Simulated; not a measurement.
# Ni3S2Pb2, r2SCAN: a self-consistent calculation at fixed positions

Program: an electronic-structure code (development build), plane waves with its own PAW datasets. The cell is a known structure type with other elements put in, then strained and with its atoms displaced. It was generated, and needn't be a real material.

## Input

Lengths are in Å, energies in eV and positions fractional. Keys for the starting density, mixing and convergence are left out.

```yaml
crystal:
  lattice:
    - [2.739567, 4.763718, 0.004336]
    - [-2.759824, 4.775414, 0.001395]
    - [0.009246, -3.176905, 4.664538]
  atoms:
    - { symbol: Ni, position: [0.983235, 0.039434, 0.515022] }
    - { symbol: Ni, position: [0.482358, 0.989749, 0.474296] }
    - { symbol: Ni, position: [0.980155, 0.481738, 0.498114] }
    - { symbol: S, position: [0.244985, 0.284154, 0.820943] }
    - { symbol: S, position: [0.738677, 0.686614, 0.141787] }
    - { symbol: Pb, position: [0.502089, 0.485803, 0.494412] }
    - { symbol: Pb, position: [0.974958, 0.024562, 0.011503] }
kpoints:
  mp_grid: { grid: [4, 4, 4], shift: [0.0, 0.5, 0.5] }
magnetization:
  spin_polarized: false
scf:
  occupations: { method: gaussian, width: 0.0124 }
  lower_state_search: "off"
hamiltonian:
  pseudopotentials: { kind: paw }
  xc: r2scan
basis:
  ecutwfc: 500
```

## Result

- Free energy: -43191.0253 eV per cell, -6170.1465 eV per atom (its zero depends on the PAW datasets)
- Energy extrapolated to zero smearing: -43191.0251 eV per cell
- Valence electrons: 94
- k-points at the start of the run: 32
- Spin: not polarised

Electrons near each atom are the smooth valence density's integral over a sphere (radii in Å: Ni 1.38, S 1.32, Pb 1.40). The spheres may overlap, only waves up to 11 Å⁻¹ are summed, and the values aren't ionic charges.

| Atom | Electrons |
|---|---|
| Ni 1 | 18.06 |
| Ni 2 | 17.71 |
| Ni 3 | 18.06 |
| S 4 | 5.70 |
| S 5 | 5.38 |
| Pb 6 | 12.08 |
| Pb 7 | 11.99 |

Long-wave Fourier components of the smooth valence density, as its integral over the cell times exp(-iG·r), in electrons:

| h k l | d, Å | Re | Im |
|---|---|---|---|
| 0 0 1 | 4.666 | -42.9 | -1.83 |
| 0 1 0 | 4.517 | 12.8 | -7.37 |
| 1 1 -1 | 4.513 | 13.4 | 4.84 |
| 1 0 0 | 4.505 | 15.3 | 3.60 |
| 0 1 -1 | 3.944 | -3.41 | 5.32 |
| 1 1 0 | 3.944 | -2.83 | -8.71 |
| 1 0 -1 | 3.931 | -2.58 | -3.40 |
| 0 1 1 | 2.822 | 4.47 | 3.20 |
| 1 0 1 | 2.821 | 4.14 | 3.01 |
| 1 1 -2 | 2.820 | 4.33 | 0.46 |
| 1 2 -1 | 2.758 | 6.12 | 1.31 |
| 1 -1 0 | 2.750 | 3.54 | 5.06 |
| 2 1 -1 | 2.748 | 3.88 | 4.28 |
| 1 1 1 | 2.416 | 8.76 | 8.21 |

This state isn't known to be the ground state.
